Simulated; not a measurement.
# Tm4, a composed functional: a self-consistent calculation at fixed positions

Program: an electronic-structure code (development build), plane waves with its own PAW datasets. The cell is disordered. It was generated, and needn't be a real material.

## Input

Lengths are in Å, energies in eV and positions fractional. Keys for the starting density, mixing and convergence are left out.

```yaml
crystal:
  lattice:
    - [4.878713, 1.557941, 0.541313]
    - [-0.25781, 5.511151, 1.329182]
    - [1.039463, 0.391635, 4.835688]
  atoms:
    - { symbol: Tm, position: [0.517837, 0.413171, 0.947725] }
    - { symbol: Tm, position: [0.406951, 0.774482, 0.356949] }
    - { symbol: Tm, position: [0.775444, 0.074102, 0.474028] }
    - { symbol: Tm, position: [0.149344, 0.113551, 0.830645] }
kpoints:
  mp_grid: { grid: [4, 4, 4], shift: [0.0, 0.0, 0.5] }
magnetization:
  spin_polarized: false
scf:
  occupations: { method: fermi_dirac, width: 0.0994 }
  lower_state_search: standard
hamiltonian:
  pseudopotentials: { kind: paw }
  xc: { exchange: r2scan, correlation: pbesol }
basis:
  ecutwfc: 500
```

## Result

- Free energy: -51729.9411 eV per cell, -12932.4853 eV per atom (its zero depends on the PAW datasets)
- Energy extrapolated to zero smearing: -51729.3951 eV per cell
- Valence electrons: 92
- k-points at the start of the run: 32
- Spin: not polarised

Electrons near each atom are the smooth valence density's integral over a sphere (radii in Å: Tm 1.40). The spheres may overlap, only waves up to 11 Å⁻¹ are summed, and the values aren't ionic charges.

| Atom | Electrons |
|---|---|
| Tm 1 | 20.97 |
| Tm 2 | 20.97 |
| Tm 3 | 21.04 |
| Tm 4 | 21.04 |

Long-wave Fourier components of the smooth valence density, as its integral over the cell times exp(-iG·r), in electrons:

| h k l | d, Å | Re | Im |
|---|---|---|---|
| 0 1 0 | 5.314 | 18.9 | -12.7 |
| 1 0 0 | 4.774 | -20.8 | -5.01 |
| 0 0 1 | 4.571 | -3.37 | 4.79 |
| 1 1 0 | 3.964 | 32.9 | -12.1 |
| 0 1 1 | 3.934 | 0.37 | -15.3 |
| 1 0 1 | 3.850 | 1.89 | -1.66 |
| 1 1 1 | 3.819 | 2.44 | -9.15 |
| 1 -1 0 | 3.245 | 12.9 | 14.0 |
| 0 1 -1 | 3.132 | -45.9 | -17.7 |
| 1 0 -1 | 2.936 | -10.6 | -26.8 |
| 1 -1 1 | 2.700 | 45.1 | -5.96 |
| 1 2 1 | 2.668 | -17.3 | -50.6 |
| 0 2 0 | 2.657 | 3.70 | -8.96 |
| 1 -1 -1 | 2.595 | 11.7 | -54.2 |

This state isn't known to be the ground state.
